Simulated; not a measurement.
# Fe2Cl4, PBE +U: a self-consistent calculation at fixed positions

Program: an electronic-structure code (development build), plane waves with its own PAW datasets. The cell is a known structure type with other elements put in, at an estimated volume. It was generated, and needn't be a real material.

## Input

Lengths are in Å, energies in eV and positions fractional. Keys for the starting density, mixing and convergence are left out.

```yaml
crystal:
  lattice:
    - [5.99774477, 0.0, 0.0]
    - [0.0, 5.99774477, 0.0]
    - [0.0, 0.0, 3.94262758]
  atoms:
    - { symbol: Fe, position: [0.0, 0.0, 0.0], spin: 4.0 }
    - { symbol: Fe, position: [0.5, 0.5, 0.5], spin: -4.0 }
    - { symbol: Cl, position: [0.304, 0.304, 0.0] }
    - { symbol: Cl, position: [0.696, 0.696, 0.0] }
    - { symbol: Cl, position: [0.804, 0.196, 0.5] }
    - { symbol: Cl, position: [0.196, 0.804, 0.5] }
kpoints:
  mp_grid: { grid: [3, 3, 5], shift: [0.5, 0.5, 0.0] }
magnetization:
  spin_polarized: true
scf:
  occupations: { method: fermi_dirac, width: 0.0109 }
hamiltonian:
  pseudopotentials: { kind: paw }
  xc: pbe
  hubbard:
    projectors: all-electron-ortho-atomic
    sites: [{ species: Fe, l: d, u_eff: 3.86 }]
basis:
  ecutwfc: 420
```

## Result

- Free energy: -13281.3548 eV per cell, -2213.5591 eV per atom (its zero depends on the PAW datasets)
- Energy extrapolated to zero smearing: -13281.3548 eV per cell
- Valence electrons: 60
- k-points at the start of the run: 12
- Spin: collinear
- Total spin moment of the cell: about 0.0 μB

Electrons near each atom are the smooth valence density's integral over a sphere (radii in Å: Fe 1.40, Cl 1.28). The spheres may overlap, only waves up to 11 Å⁻¹ are summed, and the values aren't ionic charges. The spin moments are the program's own, from other spheres that don't overlap.

| Atom | Electrons | Spin moment, μB |
|---|---|---|
| Fe 1 | 14.79 | 3.64 |
| Fe 2 | 14.79 | -3.64 |
| Cl 3 | 6.22 | -0.01 |
| Cl 4 | 6.22 | -0.01 |
| Cl 5 | 6.22 | 0.01 |
| Cl 6 | 6.22 | 0.01 |

Long-wave Fourier components of the smooth valence density, as the integral over the cell of the density times exp(-iG·r), in electrons:

| h k l | d, Å | Re | Im |
|---|---|---|---|
| 1 1 0 | 4.241 | 28.1 | 0.00 |
| 1 -1 0 | 4.241 | 28.1 | 0.00 |
| 0 1 1 | 3.295 | 18.2 | 0.00 |
| 0 1 -1 | 3.295 | 18.2 | 0.00 |
| 1 0 1 | 3.295 | 18.2 | 0.00 |
| 1 0 -1 | 3.295 | 18.2 | 0.00 |
| 0 2 0 | 2.999 | 11.7 | 0.00 |
| 2 0 0 | 2.999 | 11.7 | 0.00 |
| 1 1 1 | 2.888 | -11.7 | 0.00 |
| 1 1 -1 | 2.888 | -11.7 | 0.00 |
| 1 -1 1 | 2.888 | 11.7 | 0.00 |
| 1 -1 -1 | 2.888 | 11.7 | 0.00 |
| 1 2 0 | 2.682 | 7.12 | 0.00 |
| 1 -2 0 | 2.682 | -7.12 | 0.00 |

This state isn't known to be the ground state.
